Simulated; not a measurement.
# Ba4Bi2Sb2O12, r2SCAN: a self-consistent calculation at fixed positions

Program: an electronic-structure code (development build), plane waves with its own PAW datasets. The cell is a slab in vacuum. It was generated, and needn't be a real material.

## Input

Lengths are in Å, energies in eV and positions fractional. Keys for the starting density, mixing and convergence are left out.

```yaml
crystal:
  lattice:
    - [6.158855, 0.0, 0.0]
    - [-3.324366, 5.258001, 0.0]
    - [0.0, 0.0, 25.65169328]
  atoms:
    - { symbol: Ba, position: [0.596537, 0.373975, 0.3782164] }
    - { symbol: Ba, position: [0.309943, 0.740375, 0.5763374] }
    - { symbol: Ba, position: [0.938535, 0.044135, 0.47516685] }
    - { symbol: Ba, position: [0.575938, 0.412006, 0.66615106] }
    - { symbol: Bi, position: [0.979025, 0.055114, 0.33136214] }
    - { symbol: Bi, position: [0.547972, 0.359293, 0.52554691] }
    - { symbol: Sb, position: [0.274642, 0.695478, 0.43074586] }
    - { symbol: Sb, position: [0.942122, 0.058668, 0.62309027] }
    - { symbol: O, position: [0.185435, 0.918097, 0.38402543] }
    - { symbol: O, position: [0.841404, 0.279006, 0.57648745] }
    - { symbol: O, position: [0.411381, 0.540558, 0.46885819] }
    - { symbol: O, position: [0.041025, 0.845412, 0.66220429] }
    - { symbol: O, position: [0.061364, 0.410579, 0.38299048] }
    - { symbol: O, position: [0.754123, 0.783658, 0.57581749] }
    - { symbol: O, position: [0.58055, 0.871306, 0.38369694] }
    - { symbol: O, position: [0.233585, 0.179041, 0.58286992] }
    - { symbol: O, position: [0.415467, 0.003377, 0.47993849] }
    - { symbol: O, position: [0.127574, 0.389776, 0.66863786] }
    - { symbol: O, position: [0.95716, 0.561043, 0.47238237] }
    - { symbol: O, position: [0.604142, 0.926343, 0.65933222] }
kpoints:
  mp_grid: { grid: [4, 4, 1], shift: [0.0, 0.0, 0.0] }
magnetization:
  spin_polarized: false
scf:
  occupations: { method: fermi_dirac }
  lower_state_search: "off"
hamiltonian:
  pseudopotentials: { kind: paw }
  xc: r2scan
efield:
  axis: 3
  dipole_correction: true
basis:
  ecutwfc: 500
```

## Result

- Free energy: -68504.7146 eV per cell, -3425.2357 eV per atom (its zero depends on the PAW datasets)
- Energy extrapolated to zero smearing: -68504.5182 eV per cell
- Valence electrons: 172
- k-points at the start of the run: 10
- Spin: not polarised

Electrons near each atom are the smooth valence density's integral over a sphere (radii in Å: Ba 1.40, Bi 1.40, Sb 1.40, O 0.95). The spheres may overlap, only waves up to 11 Å⁻¹ are summed, and the values aren't ionic charges.

| Atom | Electrons |
|---|---|
| Ba 1 | 7.34 |
| Ba 2 | 7.38 |
| Ba 3 | 7.32 |
| Ba 4 | 7.31 |
| Bi 5 | 12.64 |
| Bi 6 | 12.66 |
| Sb 7 | 13.94 |
| Sb 8 | 14.03 |
| O 9 | 5.63 |
| O 10 | 5.61 |
| O 11 | 5.81 |
| O 12 | 5.59 |
| O 13 | 5.68 |
| O 14 | 5.76 |
| O 15 | 5.64 |
| O 16 | 5.83 |
| O 17 | 5.70 |
| O 18 | 5.51 |
| O 19 | 5.68 |
| O 20 | 5.58 |

Long-wave Fourier components of the smooth valence density, as its integral over the cell times exp(-iG·r), in electrons:

| h k l | d, Å | Re | Im |
|---|---|---|---|
| 0 0 1 | 25.652 | -133 | 7.25 |
| 0 0 2 | 12.826 | 46.0 | -6.43 |
| 0 0 3 | 8.551 | 23.7 | -2.18 |
| 0 0 4 | 6.413 | -38.5 | 10.2 |
| 1 -1 0 | 5.421 | 10.8 | 12.0 |
| 1 -1 1 | 5.304 | -2.93 | 0.00 |
| 1 -1 -1 | 5.304 | -4.03 | -13.5 |
| 0 1 0 | 5.258 | 12.0 | -3.33 |
| 1 0 0 | 5.206 | 9.31 | -5.75 |
| 0 1 1 | 5.151 | 0.03 | -0.20 |
| 0 1 -1 | 5.151 | -9.64 | 1.59 |
| 0 0 5 | 5.130 | 12.7 | -10.0 |
| 1 0 1 | 5.102 | -9.35 | 5.01 |
| 1 0 -1 | 5.102 | 6.19 | 7.79 |

This state isn't known to be the ground state.
